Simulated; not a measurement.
# OsHf, r2SCAN: a self-consistent calculation at fixed positions

Program: an electronic-structure code (development build), plane waves with its own PAW datasets. The cell matches entry 1523505 of the Crystallography Open Database, at 0.973 times its volume per atom.

## Input

Lengths are in Å, energies in eV and positions fractional. Keys for the starting density, mixing and convergence are left out.

```yaml
crystal:
  lattice:
    - [3.21005, 0.0, 0.0]
    - [0.0, 3.21005, 0.0]
    - [0.0, 0.0, 3.21005]
  atoms:
    - { symbol: Os, position: [0.5, 0.5, 0.5] }
    - { symbol: Hf, position: [0.0, 0.0, 0.0] }
kpoints:
  mp_grid: { grid: [6, 6, 6], shift: [0.5, 0.5, 0.5] }
magnetization:
  spin_polarized: false
scf:
  occupations: { method: fermi_dirac }
  lower_state_search: "off"
hamiltonian:
  pseudopotentials: { kind: paw }
  xc: r2scan
basis:
  ecutwfc: 500
```

## Result

- Free energy: -27132.2369 eV per cell, -13566.1184 eV per atom (its zero depends on the PAW datasets)
- Energy extrapolated to zero smearing: -27132.2344 eV per cell
- Valence electrons: 42
- k-points at the start of the run: 10
- Spin: not polarised

Electrons near each atom are the smooth valence density's integral over a sphere (radii in Å: Os 1.40, Hf 1.40). The spheres may overlap, only waves up to 11 Å⁻¹ are summed, and the values aren't ionic charges.

| Atom | Electrons |
|---|---|
| Os 1 | 15.05 |
| Hf 2 | 24.28 |

Long-wave Fourier components of the smooth valence density, as its integral over the cell times exp(-iG·r), in electrons:

| h k l | d, Å | Re | Im |
|---|---|---|---|
| 0 0 1 | 3.210 | 8.41 | 0.00 |
| 0 1 0 | 3.210 | 8.41 | 0.00 |
| 1 0 0 | 3.210 | 8.41 | 0.00 |
| 0 1 1 | 2.270 | 20.2 | 0.00 |
| 0 1 -1 | 2.270 | 20.2 | 0.00 |
| 1 0 1 | 2.270 | 20.2 | 0.00 |
| 1 0 -1 | 2.270 | 20.2 | 0.00 |
| 1 1 0 | 2.270 | 20.2 | 0.00 |
| 1 -1 0 | 2.270 | 20.2 | 0.00 |
| 1 1 1 | 1.853 | 6.74 | 0.00 |
| 1 1 -1 | 1.853 | 6.74 | 0.00 |
| 1 -1 1 | 1.853 | 6.74 | 0.00 |
| 1 -1 -1 | 1.853 | 6.74 | 0.00 |
| 0 0 2 | 1.605 | 11.9 | 0.00 |

This state isn't known to be the ground state.
